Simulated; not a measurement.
# F12Sn2Cu2, PBE: a self-consistent calculation at fixed positions

Program: an electronic-structure code (development build), plane waves with its own PAW datasets. The cell matches entry 8103869 of the Crystallography Open Database, at 0.983 times its volume per atom.

## Input

Lengths are in Å, energies in eV and positions fractional. Keys for the starting density, mixing and convergence are left out.

```yaml
crystal:
  lattice:
    - [5.24155359, -3.05175627, 4.2447874]
    - [-2.2513644, 4.54930182, 0.0]
    - [5.70171578, 3.05175627, -4.2447874]
  atoms:
    - { symbol: F, position: [0.3095, 0.118, 0.4385], spin: 0.0 }
    - { symbol: F, position: [0.8095, 0.118, 0.9385], spin: 0.0 }
    - { symbol: F, position: [0.1905, 0.882, 0.0615], spin: 0.0 }
    - { symbol: F, position: [0.6905, 0.882, 0.5615], spin: 0.0 }
    - { symbol: F, position: [0.0015, 0.876, 0.7355], spin: 0.0 }
    - { symbol: F, position: [0.5015, 0.876, 0.2355], spin: 0.0 }
    - { symbol: F, position: [0.4985, 0.124, 0.7645], spin: 0.0 }
    - { symbol: F, position: [0.9985, 0.124, 0.2645], spin: 0.0 }
    - { symbol: Sn, position: [0.0, 0.0, 0.5], spin: 0.0 }
    - { symbol: Sn, position: [0.5, 0.0, 0.0], spin: 0.0 }
    - { symbol: Cu, position: [0.0, 0.0, 0.0], spin: 1.0 }
    - { symbol: Cu, position: [0.5, 0.0, 0.5], spin: 1.0 }
    - { symbol: F, position: [0.307, 0.497, 0.943], spin: 0.0 }
    - { symbol: F, position: [0.807, 0.497, 0.443], spin: 0.0 }
    - { symbol: F, position: [0.193, 0.503, 0.557], spin: 0.0 }
    - { symbol: F, position: [0.693, 0.503, 0.057], spin: 0.0 }
kpoints:
  mp_grid: { grid: [4, 5, 3], shift: [0.5, 0.5, 0.5] }
magnetization:
  spin_polarized: true
scf:
  occupations: { method: fermi_dirac }
hamiltonian:
  pseudopotentials: { kind: paw }
  xc: pbe
basis:
  ecutwfc: 420
```

## Result

- Free energy: -34998.7455 eV per cell, -2187.4216 eV per atom (its zero depends on the PAW datasets)
- Energy extrapolated to zero smearing: -34998.6823 eV per cell
- Valence electrons: 150
- k-points at the start of the run: 30
- Spin: collinear
- Total spin moment of the cell: about 2.0 μB

Electrons near each atom are the smooth valence density's integral over a sphere (radii in Å: F 0.96, Sn 1.40, Cu 1.40). The spheres may overlap, only waves up to 11 Å⁻¹ are summed, and the values aren't ionic charges. The spin moments are the program's own, from other spheres that don't overlap.

| Atom | Electrons | Spin moment, μB |
|---|---|---|
| F 1 | 6.76 | 0.05 |
| F 2 | 6.76 | 0.05 |
| F 3 | 6.76 | 0.05 |
| F 4 | 6.76 | 0.05 |
| F 5 | 6.76 | 0.01 |
| F 6 | 6.76 | 0.01 |
| F 7 | 6.76 | 0.01 |
| F 8 | 6.76 | 0.01 |
| Sn 9 | 13.12 | 0.00 |
| Sn 10 | 13.12 | 0.00 |
| Cu 11 | 18.79 | 0.76 |
| Cu 12 | 18.79 | 0.76 |
| F 13 | 6.76 | 0.05 |
| F 14 | 6.76 | 0.05 |
| F 15 | 6.76 | 0.05 |
| F 16 | 6.76 | 0.05 |

Long-wave Fourier components of the smooth valence density, as its integral over the cell times exp(-iG·r), in electrons:

| h k l | d, Å | Re | Im |
|---|---|---|---|
| 1 0 1 | 4.603 | 9.73 | 0.00 |
| 1 -1 -1 | 4.290 | 10.2 | 0.00 |
| 1 0 -1 | 4.245 | 10.6 | 0.00 |
| 1 -1 1 | 4.187 | 11.8 | 0.00 |
| 0 0 2 | 3.852 | 61.8 | 0.00 |
| 0 1 0 | 3.694 | 60.1 | 0.00 |
| 2 -1 0 | 3.691 | 59.9 | 0.00 |
| 0 1 2 | 2.777 | 36.1 | 0.00 |
| 2 -1 2 | 2.720 | 31.0 | 0.00 |
| 2 0 0 | 2.692 | 32.0 | 0.00 |
| 2 -1 -2 | 2.614 | 18.1 | 0.00 |
| 0 1 -2 | 2.567 | 10.2 | 0.00 |
| 2 -2 0 | 2.537 | 11.4 | 0.00 |
| 1 0 3 | 2.400 | 16.5 | 0.00 |

This state isn't known to be the ground state.
